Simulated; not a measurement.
# Zn6Ru2, r2SCAN: a self-consistent calculation at fixed positions

Program: an electronic-structure code (development build), plane waves with its own PAW datasets. The cell is a known structure type with other elements put in, at an estimated volume. It was generated, and needn't be a real material.

## Input

Lengths are in Å, energies in eV and positions fractional. Keys for the starting density, mixing and convergence are left out.

```yaml
crystal:
  lattice:
    - [5.10678285, 0.0, 0.0]
    - [-2.55339142, 4.42260728, 0.0]
    - [0.0, 0.0, 4.77201862]
  atoms:
    - { symbol: Zn, position: [0.0, 0.3333, 0.25] }
    - { symbol: Zn, position: [0.6667, 0.6667, 0.25] }
    - { symbol: Zn, position: [0.3333, 0.0, 0.25] }
    - { symbol: Zn, position: [0.6667, 0.0, 0.75] }
    - { symbol: Zn, position: [0.3333, 0.3333, 0.75] }
    - { symbol: Zn, position: [0.0, 0.6667, 0.75] }
    - { symbol: Ru, position: [0.0, 0.0, 0.0] }
    - { symbol: Ru, position: [0.3333, 0.6667, 0.5] }
kpoints:
  mp_grid: { grid: [4, 4, 4], shift: [0.0, 0.0, 0.0] }
magnetization:
  spin_polarized: false
scf:
  occupations: { method: fermi_dirac }
  lower_state_search: "off"
hamiltonian:
  pseudopotentials: { kind: paw }
  xc: r2scan
basis:
  ecutwfc: 500
```

## Result

- Free energy: -31720.7371 eV per cell, -3965.0921 eV per atom (its zero depends on the PAW datasets)
- Energy extrapolated to zero smearing: -31720.6972 eV per cell
- Valence electrons: 104
- k-points at the start of the run: 24
- Spin: not polarised

Electrons near each atom are the smooth valence density's integral over a sphere (radii in Å: Zn 1.40, Ru 1.40). The spheres may overlap, only waves up to 11 Å⁻¹ are summed, and the values aren't ionic charges.

| Atom | Electrons |
|---|---|
| Zn 1 | 12.29 |
| Zn 2 | 12.29 |
| Zn 3 | 12.29 |
| Zn 4 | 12.29 |
| Zn 5 | 12.29 |
| Zn 6 | 12.29 |
| Ru 7 | 16.84 |
| Ru 8 | 16.84 |

Long-wave Fourier components of the smooth valence density, as the integral over the cell of the density times exp(-iG·r), in electrons:

| h k l | d, Å | Re | Im |
|---|---|---|---|
| 0 1 0 | 4.423 | 6.40 | 11.1 |
| 1 0 0 | 4.423 | 6.40 | -11.1 |
| 1 -1 0 | 4.423 | 6.39 | 11.1 |
| 0 1 1 | 3.244 | 15.8 | -9.10 |
| 0 1 -1 | 3.244 | 15.8 | -9.10 |
| 1 0 1 | 3.244 | 15.8 | 9.10 |
| 1 0 -1 | 3.244 | 15.8 | 9.10 |
| 1 -1 1 | 3.244 | 15.8 | -9.09 |
| 1 -1 -1 | 3.244 | 15.8 | -9.09 |
| 1 1 0 | 2.553 | -6.46 | 0.00 |
| 1 -2 0 | 2.553 | -6.46 | 0.00 |
| 2 -1 0 | 2.553 | -6.46 | 0.00 |
| 0 0 2 | 2.386 | -28.7 | 0.00 |
| 1 1 1 | 2.251 | -36.3 | 0.00 |

This state isn't known to be the ground state.
